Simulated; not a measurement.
# PdCs2F6, BLYP: a self-consistent calculation at fixed positions

Program: an electronic-structure code (development build), plane waves with its own PAW datasets. The cell is a known structure type with other elements put in, at an estimated volume. It was generated, and needn't be a real material.

## Input

Lengths are in Å, energies in eV and positions fractional. Keys for the starting density, mixing and convergence are left out.

```yaml
crystal:
  lattice:
    - [6.311845, 0.0, 0.0]
    - [-3.155923, 5.466223, 0.0]
    - [0.0, 0.0, 5.083611]
  atoms:
    - { symbol: Pd, position: [0.0, 0.0, 0.0] }
    - { symbol: Cs, position: [0.6667, 0.3333, 0.3072] }
    - { symbol: Cs, position: [0.3333, 0.6667, 0.6928] }
    - { symbol: F, position: [0.144, 0.856, 0.2083] }
    - { symbol: F, position: [0.144, 0.288, 0.2083] }
    - { symbol: F, position: [0.712, 0.856, 0.2083] }
    - { symbol: F, position: [0.856, 0.144, 0.7917] }
    - { symbol: F, position: [0.288, 0.144, 0.7917] }
    - { symbol: F, position: [0.856, 0.712, 0.7917] }
kpoints:
  mp_grid: { grid: [4, 4, 4], shift: [0.0, 0.0, 0.0] }
magnetization:
  spin_polarized: false
scf:
  occupations: { method: fermi_dirac }
  lower_state_search: "off"
hamiltonian:
  pseudopotentials: { kind: paw }
  xc: blyp
basis:
  ecutwfc: 420
```

## Result

- Free energy: -23233.9463 eV per cell, -2581.5496 eV per atom (its zero depends on the PAW datasets)
- Energy extrapolated to zero smearing: -23233.9463 eV per cell
- Valence electrons: 78
- k-points at the start of the run: 24
- Spin: not polarised

Electrons near each atom are the smooth valence density's integral over a sphere (radii in Å: Pd 1.40, Cs 1.40, F 0.96). The spheres may overlap, only waves up to 11 Å⁻¹ are summed, and the values aren't ionic charges.

| Atom | Electrons |
|---|---|
| Pd 1 | 18.30 |
| Cs 2 | 6.68 |
| Cs 3 | 6.68 |
| F 4 | 6.70 |
| F 5 | 6.70 |
| F 6 | 6.70 |
| F 7 | 6.70 |
| F 8 | 6.70 |
| F 9 | 6.70 |

Long-wave Fourier components of the smooth valence density, as the integral over the cell of the density times exp(-iG·r), in electrons:

| h k l | d, Å | Re | Im |
|---|---|---|---|
| 1 0 0 | 5.466 | 22.2 | 0.00 |
| 0 1 0 | 5.466 | 22.2 | 0.00 |
| 1 -1 0 | 5.466 | 22.2 | 0.00 |
| 0 0 1 | 5.084 | 20.8 | 0.00 |
| 1 0 1 | 3.723 | 17.5 | 0.00 |
| 1 0 -1 | 3.723 | 17.5 | 0.00 |
| 0 1 1 | 3.723 | 17.5 | 0.00 |
| 0 1 -1 | 3.723 | 17.5 | 0.00 |
| 1 -1 1 | 3.723 | 17.6 | 0.00 |
| 1 -1 -1 | 3.723 | 17.5 | 0.00 |
| 1 1 0 | 3.156 | 9.06 | 0.00 |
| 2 -1 0 | 3.156 | 9.06 | 0.00 |
| 1 -2 0 | 3.156 | 9.06 | 0.00 |
| 2 0 0 | 2.733 | -6.09 | 0.00 |

This state isn't known to be the ground state.
